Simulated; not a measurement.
# Co2Cs2S4, r2SCAN: a self-consistent calculation at fixed positions

Program: an electronic-structure code (development build), plane waves with its own PAW datasets. The cell is a known structure type with other elements put in, at an estimated volume. It was generated, and needn't be a real material.

## Input

Lengths are in Å, energies in eV and positions fractional. Keys for the starting density, mixing and convergence are left out.

```yaml
crystal:
  lattice:
    - [3.64209486, 5.81120812, 0.0]
    - [3.64209486, -5.81120812, 0.0]
    - [2.18496904, 0.0, -5.09792436]
  atoms:
    - { symbol: Co, position: [0.99668, 0.00332, 0.75] }
    - { symbol: Co, position: [0.00332, 0.99668, 0.25] }
    - { symbol: Cs, position: [0.3572, 0.6428, 0.75] }
    - { symbol: Cs, position: [0.6428, 0.3572, 0.25] }
    - { symbol: S, position: [0.3058, 0.0862, 0.8932] }
    - { symbol: S, position: [0.9138, 0.6942, 0.6068] }
    - { symbol: S, position: [0.6942, 0.9138, 0.1068] }
    - { symbol: S, position: [0.0862, 0.3058, 0.3932] }
kpoints:
  mp_grid: { grid: [3, 3, 4], shift: [0.0, 0.0, 0.0] }
magnetization:
  spin_polarized: false
scf:
  occupations: { method: tetrahedron }
  lower_state_search: "off"
hamiltonian:
  pseudopotentials: { kind: paw }
  xc: r2scan
basis:
  ecutwfc: 500
```

## Result

- Free energy: -25263.0804 eV per cell, -3157.8851 eV per atom (its zero depends on the PAW datasets)
- Valence electrons: 76
- k-points at the start of the run: 14
- Spin: not polarised

Electrons near each atom are the smooth valence density's integral over a sphere (radii in Å: Co 1.39, Cs 1.40, S 1.32). The spheres may overlap, only waves up to 11 Å⁻¹ are summed, and the values aren't ionic charges.

| Atom | Electrons |
|---|---|
| Co 1 | 16.66 |
| Co 2 | 16.66 |
| Cs 3 | 6.69 |
| Cs 4 | 6.69 |
| S 5 | 5.26 |
| S 6 | 5.26 |
| S 7 | 5.26 |
| S 8 | 5.26 |

Long-wave Fourier components of the smooth valence density, as its integral over the cell times exp(-iG·r), in electrons:

| h k l | d, Å | Re | Im |
|---|---|---|---|
| 1 -1 0 | 5.811 | 31.7 | 0.00 |
| 0 1 0 | 5.801 | 27.8 | 0.00 |
| 1 0 0 | 5.801 | 27.8 | 0.00 |
| 0 1 1 | 4.708 | -2.09 | 0.00 |
| 1 0 1 | 4.708 | 2.09 | 0.00 |
| 1 -1 1 | 3.832 | -0.88 | 0.00 |
| 1 -1 -1 | 3.832 | 0.88 | 0.00 |
| 1 -2 0 | 3.353 | 30.7 | 0.00 |
| 2 -1 0 | 3.353 | 30.7 | 0.00 |
| 1 1 0 | 3.348 | 24.1 | 0.00 |
| 0 1 -1 | 3.310 | 12.5 | 0.00 |
| 1 0 -1 | 3.310 | -12.5 | 0.00 |
| 1 -2 -1 | 3.096 | 3.96 | 0.00 |
| 2 -1 1 | 3.096 | -3.96 | 0.00 |

This state isn't known to be the ground state.
